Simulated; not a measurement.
# Pb2I4, a composed functional: a self-consistent calculation at fixed positions

Program: an electronic-structure code (development build), plane waves with its own PAW datasets. The cell matches entry 9009143 of the Crystallography Open Database, at 1.030 times its volume per atom.

## Input

Lengths are in Å, energies in eV and positions fractional. Keys for the starting density, mixing and convergence are left out.

```yaml
crystal:
  lattice:
    - [2.30072346, 1.3283207, 14.09414003]
    - [-2.30072346, 1.3283207, 14.09414003]
    - [0.0, -2.65665149, 14.09414003]
  atoms:
    - { symbol: Pb, position: [0.0, 0.0, 0.0] }
    - { symbol: Pb, position: [0.5, 0.5, 0.5] }
    - { symbol: I, position: [0.123, 0.123, 0.123] }
    - { symbol: I, position: [0.877, 0.877, 0.877] }
    - { symbol: I, position: [0.289, 0.289, 0.289] }
    - { symbol: I, position: [0.711, 0.711, 0.711] }
kpoints:
  mp_grid: { grid: [5, 5, 5], shift: [0.0, 0.0, 0.0] }
magnetization:
  spin_polarized: false
scf:
  occupations: { method: fermi_dirac }
  lower_state_search: "off"
hamiltonian:
  pseudopotentials: { kind: paw }
  xc: { exchange: { rpw86: 0.55, pbe: 0.45 }, correlation: pbe }
basis:
  ecutwfc: 420
```

## Result

- Free energy: -54076.8885 eV per cell, -9012.8147 eV per atom (its zero depends on the PAW datasets)
- Energy extrapolated to zero smearing: -54076.8885 eV per cell
- Valence electrons: 96
- k-points at the start of the run: 19
- Spin: not polarised

Electrons near each atom are the smooth valence density's integral over a sphere (radii in Å: Pb 1.40, I 1.40). The spheres may overlap, only waves up to 11 Å⁻¹ are summed, and the values aren't ionic charges.

| Atom | Electrons |
|---|---|
| Pb 1 | 11.82 |
| Pb 2 | 11.83 |
| I 3 | 15.08 |
| I 4 | 15.08 |
| I 5 | 15.07 |
| I 6 | 15.07 |

Long-wave Fourier components of the smooth valence density, as its integral over the cell times exp(-iG·r), in electrons:

| h k l | d, Å | Re | Im |
|---|---|---|---|
| 1 1 1 | 14.094 | -0.31 | 0.00 |
| 2 2 2 | 7.047 | 18.8 | 0.00 |
| 3 3 3 | 4.698 | -0.62 | 0.00 |
| 0 0 1 | 3.967 | 11.7 | 0.00 |
| 0 1 0 | 3.967 | 11.7 | 0.00 |
| 1 0 0 | 3.967 | 11.7 | 0.00 |
| 1 1 0 | 3.916 | -2.49 | 0.00 |
| 0 1 1 | 3.916 | -2.49 | 0.00 |
| 1 0 1 | 3.916 | -2.49 | 0.00 |
| 1 1 2 | 3.729 | 7.37 | 0.00 |
| 1 2 1 | 3.729 | 7.37 | 0.00 |
| 2 1 1 | 3.729 | 7.37 | 0.00 |
| 2 2 1 | 3.605 | -39.4 | 0.00 |
| 1 2 2 | 3.605 | -39.4 | 0.00 |

This state isn't known to be the ground state.
